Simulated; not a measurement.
# TeClBi, a composed functional: a self-consistent calculation at fixed positions

Program: an electronic-structure code (development build), plane waves with its own PAW datasets. The cell is a known structure type with other elements put in, at an estimated volume. It was generated, and needn't be a real material.

## Input

Lengths are in Å, energies in eV and positions fractional. Keys for the starting density, mixing and convergence are left out.

```yaml
crystal:
  lattice:
    - [4.165885, 0.0, 0.0]
    - [-2.082942, 3.607766, 0.0]
    - [0.0, 0.0, 6.551731]
  atoms:
    - { symbol: Te, position: [0.6667, 0.3333, 0.4227] }
    - { symbol: Cl, position: [0.3333, 0.6667, 0.7214] }
    - { symbol: Bi, position: [0.0, 0.0, 0.0] }
kpoints:
  mp_grid: { grid: [5, 5, 3], shift: [0.0, 0.0, 0.0] }
magnetization:
  spin_polarized: false
scf:
  occupations: { method: fermi_dirac }
  lower_state_search: "off"
hamiltonian:
  pseudopotentials: { kind: paw }
  xc: { exchange: rpbe, correlation: lda }
basis:
  ecutwfc: 420
```

## Result

- Free energy: -20659.5947 eV per cell, -6886.5316 eV per atom (its zero depends on the PAW datasets)
- Energy extrapolated to zero smearing: -20659.5582 eV per cell
- Valence electrons: 38
- k-points at the start of the run: 24
- Spin: not polarised

Electrons near each atom are the smooth valence density's integral over a sphere (radii in Å: Te 1.40, Cl 1.28, Bi 1.40). The spheres may overlap, only waves up to 11 Å⁻¹ are summed, and the values aren't ionic charges.

| Atom | Electrons |
|---|---|
| Te 1 | 13.92 |
| Cl 2 | 6.20 |
| Bi 3 | 12.56 |

Long-wave Fourier components of the smooth valence density, as the integral over the cell of the density times exp(-iG·r), in electrons:

| h k l | d, Å | Re | Im |
|---|---|---|---|
| 0 0 1 | 6.552 | -0.84 | -0.72 |
| 0 1 0 | 3.608 | 1.70 | -5.56 |
| 1 0 0 | 3.608 | 1.70 | 5.56 |
| 1 -1 0 | 3.608 | 1.70 | -5.56 |
| 0 0 2 | 3.276 | 10.5 | 7.02 |
| 0 1 1 | 3.160 | 5.68 | 7.32 |
| 0 1 -1 | 3.160 | 20.1 | 6.50 |
| 1 0 1 | 3.160 | 20.1 | -6.50 |
| 1 0 -1 | 3.160 | 5.68 | -7.32 |
| 1 -1 1 | 3.160 | 5.69 | 7.32 |
| 1 -1 -1 | 3.160 | 20.1 | 6.49 |
| 0 1 2 | 2.425 | 11.2 | -8.39 |
| 0 1 -2 | 2.425 | -1.02 | -3.04 |
| 1 0 2 | 2.425 | -1.02 | 3.04 |

This state isn't known to be the ground state.
